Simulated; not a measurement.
# RuCoO3, r2SCAN: a self-consistent calculation at fixed positions

Program: an electronic-structure code (development build), plane waves with its own PAW datasets. The cell is a known structure type with other elements put in, at an estimated volume. It was generated, and needn't be a real material.

## Input

Lengths are in Å, energies in eV and positions fractional. Keys for the starting density, mixing and convergence are left out.

```yaml
crystal:
  lattice:
    - [3.43704397, 0.0, 0.0]
    - [0.0, 3.43704397, 0.0]
    - [0.0, 0.0, 3.43704397]
  atoms:
    - { symbol: Ru, position: [0.5, 0.5, 0.5] }
    - { symbol: Co, position: [0.0, 0.0, 0.0] }
    - { symbol: O, position: [0.5, 0.0, 0.0] }
    - { symbol: O, position: [0.0, 0.5, 0.0] }
    - { symbol: O, position: [0.0, 0.0, 0.5] }
kpoints:
  mp_grid: { grid: [5, 5, 5], shift: [0.0, 0.0, 0.0] }
magnetization:
  spin_polarized: false
scf:
  occupations: { method: fermi_dirac, width: 0.0322 }
  lower_state_search: "off"
hamiltonian:
  pseudopotentials: { kind: paw }
  xc: r2scan
basis:
  ecutwfc: 500
```

## Result

- Free energy: -12719.4009 eV per cell, -2543.8802 eV per atom (its zero depends on the PAW datasets)
- Energy extrapolated to zero smearing: -12719.3846 eV per cell
- Valence electrons: 51
- k-points at the start of the run: 10
- Spin: not polarised

Electrons near each atom are the smooth valence density's integral over a sphere (radii in Å: Ru 1.40, Co 1.39, O 0.95). The spheres may overlap, only waves up to 11 Å⁻¹ are summed, and the values aren't ionic charges.

| Atom | Electrons |
|---|---|
| Ru 1 | 14.69 |
| Co 2 | 20.70 |
| O 3 | 5.89 |
| O 4 | 5.89 |
| O 5 | 5.89 |

Long-wave Fourier components of the smooth valence density, as its integral over the cell times exp(-iG·r), in electrons:

| h k l | d, Å | Re | Im |
|---|---|---|---|
| 0 0 1 | 3.437 | 7.32 | 0.00 |
| 0 1 0 | 3.437 | 7.32 | 0.00 |
| 1 0 0 | 3.437 | 7.32 | 0.00 |
| 0 1 1 | 2.430 | 15.0 | 0.00 |
| 0 1 -1 | 2.430 | 15.0 | 0.00 |
| 1 0 1 | 2.430 | 15.0 | 0.00 |
| 1 0 -1 | 2.430 | 15.0 | 0.00 |
| 1 1 0 | 2.430 | 15.0 | 0.00 |
| 1 -1 0 | 2.430 | 15.0 | 0.00 |
| 1 1 1 | 1.984 | -5.28 | 0.00 |
| 1 1 -1 | 1.984 | -5.28 | 0.00 |
| 1 -1 1 | 1.984 | -5.28 | 0.00 |
| 1 -1 -1 | 1.984 | -5.28 | 0.00 |
| 0 0 2 | 1.718 | 19.9 | 0.00 |

This state isn't known to be the ground state.
